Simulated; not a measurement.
# HgW2, PBE +U with spin-orbit coupling: a self-consistent calculation at fixed positions

Program: an electronic-structure code (development build), plane waves with its own PAW datasets. The cell is a known structure type with other elements put in, at an estimated volume. It was generated, and needn't be a real material.

## Input

Lengths are in Å, energies in eV and positions fractional. Keys for the starting density, mixing and convergence are left out.

```yaml
crystal:
  lattice:
    - [0.0, 2.93207415, 2.93207415]
    - [2.93207415, 0.0, 2.93207415]
    - [2.93207415, 2.93207415, 0.0]
  atoms:
    - { symbol: Hg, position: [0.0, 0.0, 0.0] }
    - { symbol: W, position: [0.25, 0.25, 0.25], spin: 1, spin_axis: [0.70711, 0.70711, 0.0] }
    - { symbol: W, position: [0.75, 0.75, 0.75], spin: 1, spin_axis: [0.70711, 0.70711, 0.0] }
kpoints:
  mp_grid: { grid: [5, 5, 5], shift: [0.0, 0.0, 0.0] }
magnetization:
  noncollinear: true
  spin_orbit: true
scf:
  occupations: { method: fermi_dirac }
hamiltonian:
  pseudopotentials: { kind: paw_fr }
  xc: pbe
  hubbard:
    projectors: all-electron-ortho-atomic
    sites: [{ species: W, l: d, u: 1.69, j: 0.51 }]
basis:
  ecutwfc: 420
```

## Result

- Free energy: -34663.6768 eV per cell, -11554.5589 eV per atom (its zero depends on the PAW datasets)
- Energy extrapolated to zero smearing: -34663.6446 eV per cell
- Valence electrons: 48
- k-points at the start of the run: 27
- Spin: spinor wavefunctions, with every site's spin moment under 0.01 μB

Electrons near each atom are the smooth valence density's integral over a sphere (radii in Å: Hg 1.40, W 1.40). The spheres may overlap, only waves up to 11 Å⁻¹ are summed, and the values aren't ionic charges.

| Atom | Electrons |
|---|---|
| Hg 1 | 19.75 |
| W 2 | 12.72 |
| W 3 | 12.72 |

Eigenvalues of the Hubbard occupation matrices (spin and orbital together):

- W 2 5d: 0.40 0.40 0.45 0.45 0.45 0.45 0.67 0.67 0.67 0.67
- W 3 5d: 0.40 0.40 0.45 0.45 0.45 0.45 0.67 0.67 0.67 0.67

Long-wave Fourier components of the smooth valence density, as its integral over the cell times exp(-iG·r), in electrons:

| h k l | d, Å | Re | Im |
|---|---|---|---|
| 0 0 1 | 3.386 | 13.6 | 0.00 |
| 0 1 0 | 3.386 | 13.6 | 0.00 |
| 1 0 0 | 3.386 | 13.6 | 0.00 |
| 1 1 1 | 3.386 | 13.6 | 0.00 |
| 0 1 1 | 2.932 | -2.08 | 0.00 |
| 1 0 1 | 2.932 | -2.08 | 0.00 |
| 1 1 0 | 2.932 | -2.08 | 0.00 |
| 0 1 -1 | 2.073 | 16.4 | 0.00 |
| 1 0 -1 | 2.073 | 16.4 | 0.00 |
| 1 1 2 | 2.073 | 16.4 | 0.00 |
| 1 2 1 | 2.073 | 16.4 | 0.00 |
| 1 -1 0 | 2.073 | 16.4 | 0.00 |
| 2 1 1 | 2.073 | 16.4 | 0.00 |
| 0 1 2 | 1.768 | 6.02 | 0.00 |

This state isn't known to be the ground state.
